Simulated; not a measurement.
# Ir4V4NdBi2O4Br, a composed functional: a self-consistent calculation at fixed positions

Program: an electronic-structure code (development build), plane waves with its own PAW datasets. The cell is a stack of two films. It was generated, and needn't be a real material.

## Input

Lengths are in Å, energies in eV and positions fractional. Keys for the starting density, mixing and convergence are left out.

```yaml
crystal:
  lattice:
    - [3.725164, 0.005578, -0.00136]
    - [0.005752, 3.82863, -0.00155]
    - [-0.006481, -0.007165, 17.833554]
  atoms:
    - { symbol: Ir, position: [0.470958, 0.953383, 0.056008] }
    - { symbol: Ir, position: [0.475868, 0.028944, 0.26353] }
    - { symbol: V, position: [0.940294, 0.00881, 0.162442] }
    - { symbol: V, position: [0.979572, 0.033125, 0.362995] }
    - { symbol: V, position: [0.945169, 0.500431, 0.056711] }
    - { symbol: V, position: [0.957658, 0.524138, 0.257723] }
    - { symbol: Ir, position: [0.460719, 0.495137, 0.151114] }
    - { symbol: Ir, position: [0.444569, 0.50151, 0.361393] }
    - { symbol: Nd, position: [0.245943, 0.179347, 0.772775] }
    - { symbol: Bi, position: [0.68632, 0.697337, 0.610715] }
    - { symbol: Bi, position: [0.745694, 0.656115, 0.910195] }
    - { symbol: O, position: [0.729578, 0.170426, 0.67691] }
    - { symbol: O, position: [0.239068, 0.622084, 0.675843] }
    - { symbol: O, position: [0.7407, 0.150049, 0.850142] }
    - { symbol: O, position: [0.227525, 0.628573, 0.852367] }
    - { symbol: Br, position: [0.234186, 0.163729, 0.494538] }
kpoints:
  mp_grid: { grid: [5, 5, 1], shift: [0.0, 0.0, 0.0] }
magnetization:
  spin_polarized: false
scf:
  occupations: { method: gaussian, width: 0.0265 }
  lower_state_search: "off"
hamiltonian:
  pseudopotentials: { kind: paw }
  xc: { exchange: { b88: 0.81, pbe: 0.19 }, correlation: vwn5 }
basis:
  ecutwfc: 420
```

## Result

- Free energy: -97621.3836 eV per cell, -6101.3365 eV per atom (its zero depends on the PAW datasets)
- Energy extrapolated to zero smearing: -97621.3752 eV per cell
- Valence electrons: 195
- k-points at the start of the run: 13
- Spin: not polarised

Electrons near each atom are the smooth valence density's integral over a sphere (radii in Å: Ir 1.40, V 1.40, Nd 1.40, Bi 1.40, O 0.95, Br 1.40). The spheres may overlap, only waves up to 11 Å⁻¹ are summed, and the values aren't ionic charges.

| Atom | Electrons |
|---|---|
| Ir 1 | 16.27 |
| Ir 2 | 16.45 |
| V 3 | 12.75 |
| V 4 | 12.45 |
| V 5 | 12.56 |
| V 6 | 12.72 |
| Ir 7 | 16.50 |
| Ir 8 | 16.21 |
| Nd 9 | 11.63 |
| Bi 10 | 12.84 |
| Bi 11 | 13.01 |
| O 12 | 5.70 |
| O 13 | 5.74 |
| O 14 | 5.80 |
| O 15 | 5.83 |
| Br 16 | 6.18 |

Long-wave Fourier components of the smooth valence density, as its integral over the cell times exp(-iG·r), in electrons:

| h k l | d, Å | Re | Im |
|---|---|---|---|
| 0 0 1 | 17.834 | 21.0 | -36.0 |
| 0 0 2 | 8.917 | -29.6 | -7.97 |
| 0 0 3 | 5.944 | 9.99 | -1.99 |
| 0 0 4 | 4.458 | -28.6 | -16.6 |
| 0 1 0 | 3.829 | -5.38 | 4.67 |
| 0 1 -1 | 3.744 | 0.51 | 8.44 |
| 0 1 1 | 3.743 | -5.55 | 4.42 |
| 1 0 0 | 3.725 | -12.7 | 5.66 |
| 1 0 -1 | 3.647 | 2.54 | 2.94 |
| 1 0 1 | 3.646 | -3.33 | 11.0 |
| 0 0 5 | 3.567 | -5.90 | -11.8 |
| 0 1 -2 | 3.519 | -10.8 | 13.2 |
| 0 1 2 | 3.517 | 2.99 | 13.3 |
| 1 0 -2 | 3.438 | -6.49 | 3.39 |

This state isn't known to be the ground state.
